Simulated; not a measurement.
# YSb2Al2, PBE: a self-consistent calculation at fixed positions

Program: an electronic-structure code (development build), plane waves with its own PAW datasets. The cell is a known structure type with other elements put in, then strained and with its atoms displaced. It was generated, and needn't be a real material.

## Input

Lengths are in Å, energies in eV and positions fractional. Keys for the starting density, mixing and convergence are left out.

```yaml
crystal:
  lattice:
    - [4.483135, 0.008214, -0.007589]
    - [-2.234454, 3.868089, 0.007016]
    - [-0.012091, 0.005926, 7.14592]
  atoms:
    - { symbol: "Y", position: [0.927428, 0.919408, 0.014581] }
    - { symbol: Sb, position: [0.331488, 0.699405, 0.249186] }
    - { symbol: Sb, position: [0.653782, 0.323315, 0.735833] }
    - { symbol: Al, position: [0.297772, 0.655785, 0.629083] }
    - { symbol: Al, position: [0.637553, 0.279318, 0.349205] }
kpoints:
  mp_grid: { grid: [5, 5, 3], shift: [0.5, 0.0, 0.0] }
magnetization:
  spin_polarized: false
scf:
  occupations: { method: methfessel_paxton, width: 0.0847 }
  lower_state_search: "off"
hamiltonian:
  pseudopotentials: { kind: paw }
  xc: pbe
basis:
  ecutwfc: 420
```

## Result

- Free energy: -17892.4150 eV per cell, -3578.4830 eV per atom (its zero depends on the PAW datasets)
- Energy extrapolated to zero smearing: -17892.4148 eV per cell
- Valence electrons: 47
- k-points at the start of the run: 38
- Spin: not polarised

Electrons near each atom are the smooth valence density's integral over a sphere (radii in Å: Y 1.40, Sb 1.40, Al 1.40). The spheres may overlap, only waves up to 11 Å⁻¹ are summed, and the values aren't ionic charges.

| Atom | Electrons |
|---|---|
| Y 1 | 8.90 |
| Sb 2 | 13.44 |
| Sb 3 | 13.31 |
| Al 4 | 2.08 |
| Al 5 | 2.19 |

Long-wave Fourier components of the smooth valence density, as its integral over the cell times exp(-iG·r), in electrons:

| h k l | d, Å | Re | Im |
|---|---|---|---|
| 0 0 1 | 7.146 | 5.32 | -1.14 |
| 1 0 0 | 3.886 | -6.33 | 2.29 |
| 1 -1 0 | 3.874 | -7.08 | -1.83 |
| 0 1 0 | 3.872 | -2.99 | 3.72 |
| 0 0 2 | 3.573 | -14.3 | -3.13 |
| 1 0 -1 | 3.417 | 21.6 | 3.05 |
| 1 0 1 | 3.411 | -9.11 | 1.08 |
| 1 -1 -1 | 3.411 | -7.92 | -0.99 |
| 0 1 1 | 3.407 | 23.2 | 1.74 |
| 0 1 -1 | 3.402 | -11.4 | 5.76 |
| 1 -1 1 | 3.400 | 21.7 | 1.81 |
| 1 0 -2 | 2.633 | 11.1 | 2.28 |
| 1 -1 -2 | 2.631 | 14.4 | 0.88 |
| 0 1 2 | 2.628 | 9.25 | 1.64 |

This state isn't known to be the ground state.
